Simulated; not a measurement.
# In2O8H4, a composed functional: a self-consistent calculation at fixed positions

Program: an electronic-structure code (development build), plane waves with its own PAW datasets. The cell is a known structure type with other elements put in, at an estimated volume. It was generated, and needn't be a real material.

## Input

Lengths are in Å, energies in eV and positions fractional. Keys for the starting density, mixing and convergence are left out.

```yaml
crystal:
  lattice:
    - [0.0, 4.864562, 0.0]
    - [4.237328, -2.432281, 0.0]
    - [-1.002177, 2.432281, -8.259376]
  atoms:
    - { symbol: In, position: [0.0745, 0.75, 0.75] }
    - { symbol: In, position: [0.9255, 0.25, 0.25] }
    - { symbol: O, position: [0.75852, 0.50352, 0.82208] }
    - { symbol: O, position: [0.07708, 0.99648, 0.67792] }
    - { symbol: O, position: [0.24148, 0.49648, 0.17792] }
    - { symbol: O, position: [0.92292, 0.00352, 0.32208] }
    - { symbol: O, position: [0.2825, 0.9076, 0.8892] }
    - { symbol: O, position: [0.2641, 0.5924, 0.6108] }
    - { symbol: O, position: [0.7175, 0.0924, 0.1108] }
    - { symbol: O, position: [0.7359, 0.4076, 0.3892] }
    - { symbol: H, position: [0.478419, 0.114689, 0.863773] }
    - { symbol: H, position: [0.227503, 0.385311, 0.636227] }
    - { symbol: H, position: [0.521581, 0.885311, 0.136227] }
    - { symbol: H, position: [0.772497, 0.614689, 0.363773] }
kpoints:
  mp_grid: { grid: [4, 4, 2], shift: [0.5, 0.5, 0.5] }
magnetization:
  spin_polarized: false
scf:
  occupations: { method: fermi_dirac, width: 0.0311 }
  lower_state_search: "off"
hamiltonian:
  pseudopotentials: { kind: paw }
  xc: { exchange: r2scan, correlation: pbesol }
basis:
  ecutwfc: 500
```

## Result

- Free energy: -15807.7606 eV per cell, -1129.1258 eV per atom (its zero depends on the PAW datasets)
- Energy extrapolated to zero smearing: -15807.7440 eV per cell
- Valence electrons: 78
- k-points at the start of the run: 16
- Spin: not polarised

Electrons near each atom are the smooth valence density's integral over a sphere (radii in Å: In 1.40, O 0.95, H 0.66). The spheres may overlap, only waves up to 11 Å⁻¹ are summed, and the values aren't ionic charges.

| Atom | Electrons |
|---|---|
| In 1 | 17.39 |
| In 2 | 17.39 |
| O 3 | 6.07 |
| O 4 | 6.07 |
| O 5 | 6.07 |
| O 6 | 6.07 |
| O 7 | 6.12 |
| O 8 | 6.12 |
| O 9 | 6.12 |
| O 10 | 6.12 |
| H 11 | 0.96 |
| H 12 | 0.96 |
| H 13 | 0.96 |
| H 14 | 0.96 |

Long-wave Fourier components of the smooth valence density, as its integral over the cell times exp(-iG·r), in electrons:

| h k l | d, Å | Re | Im |
|---|---|---|---|
| 1 0 0 | 4.141 | 22.0 | 0.00 |
| 1 -1 1 | 4.141 | 22.0 | 0.00 |
| 0 0 2 | 4.130 | -27.6 | 0.00 |
| 1 0 1 | 4.023 | 11.7 | 0.00 |
| 1 -1 0 | 4.023 | -11.7 | 0.00 |
| 0 1 -1 | 3.946 | 29.8 | 0.00 |
| 0 1 1 | 3.578 | -17.8 | 0.00 |
| 1 -1 2 | 3.447 | 21.2 | 0.00 |
| 1 0 -1 | 3.447 | -21.2 | 0.00 |
| 1 0 2 | 3.252 | -31.6 | 0.00 |
| 1 -1 -1 | 3.252 | -31.6 | 0.00 |
| 1 0 -2 | 2.679 | -6.55 | 0.00 |
| 1 -1 3 | 2.679 | -6.55 | 0.00 |
| 1 0 3 | 2.526 | 17.0 | 0.00 |

This state isn't known to be the ground state.
